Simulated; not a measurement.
# Sn4Rh2, r2SCAN: a self-consistent calculation at fixed positions

Program: an electronic-structure code (development build), plane waves with its own PAW datasets. The cell is a crystal's, with a point defect. It was generated, and needn't be a real material.

## Input

Lengths are in Å, energies in eV and positions fractional. Keys for the starting density, mixing and convergence are left out.

```yaml
crystal:
  lattice:
    - [-3.095847, 3.162736, 2.819431]
    - [3.099164, -3.078044, 2.727169]
    - [3.169521, 3.151718, -2.723407]
  atoms:
    - { symbol: Sn, position: [0.255504, 0.262455, 0.000252] }
    - { symbol: Rh, position: [0.750071, 0.748865, 0.998543] }
    - { symbol: Rh, position: [0.660289, 0.201225, 0.830584] }
    - { symbol: Sn, position: [0.148554, 0.312048, 0.472551] }
    - { symbol: Sn, position: [0.300108, 0.817911, 0.206533] }
    - { symbol: Sn, position: [0.787929, 0.68262, 0.514607] }
kpoints:
  mp_grid: { grid: [4, 4, 4], shift: [0.0, 0.0, 0.0] }
magnetization:
  spin_polarized: false
scf:
  occupations: { method: cold, width: 0.05 }
  lower_state_search: "off"
hamiltonian:
  pseudopotentials: { kind: paw }
  xc: r2scan
basis:
  ecutwfc: 500
```

## Result

- Free energy: -36981.9516 eV per cell, -6163.6586 eV per atom (its zero depends on the PAW datasets)
- Energy extrapolated to zero smearing: -36981.9515 eV per cell
- Valence electrons: 90
- k-points at the start of the run: 36
- Spin: not polarised

Electrons near each atom are the smooth valence density's integral over a sphere (radii in Å: Sn 1.40, Rh 1.40). The spheres may overlap, only waves up to 11 Å⁻¹ are summed, and the values aren't ionic charges.

| Atom | Electrons |
|---|---|
| Sn 1 | 12.78 |
| Rh 2 | 16.67 |
| Rh 3 | 16.31 |
| Sn 4 | 12.46 |
| Sn 5 | 12.45 |
| Sn 6 | 12.48 |

Long-wave Fourier components of the smooth valence density, as the integral over the cell of the density times exp(-iG·r), in electrons:

| h k l | d, Å | Re | Im |
|---|---|---|---|
| 0 0 1 | 4.500 | 12.8 | 1.05 |
| 1 -1 0 | 4.396 | 14.2 | -1.75 |
| 1 0 0 | 4.230 | -2.13 | 6.31 |
| 0 1 0 | 4.154 | -0.72 | -0.41 |
| 1 0 -1 | 4.151 | 8.58 | 8.07 |
| 0 1 -1 | 4.104 | -7.18 | -0.20 |
| 1 -1 1 | 3.155 | 4.54 | -4.80 |
| 1 -1 -1 | 3.134 | -2.11 | -1.86 |
| 1 1 -1 | 2.772 | 13.5 | 5.61 |
| 1 0 1 | 2.561 | -23.9 | 0.20 |
| 0 1 1 | 2.538 | 18.9 | -0.42 |
| 2 -1 0 | 2.521 | 20.5 | 7.68 |
| 1 0 -2 | 2.509 | 16.6 | 6.97 |
| 0 1 -2 | 2.503 | -23.3 | 1.13 |

This state isn't known to be the ground state.
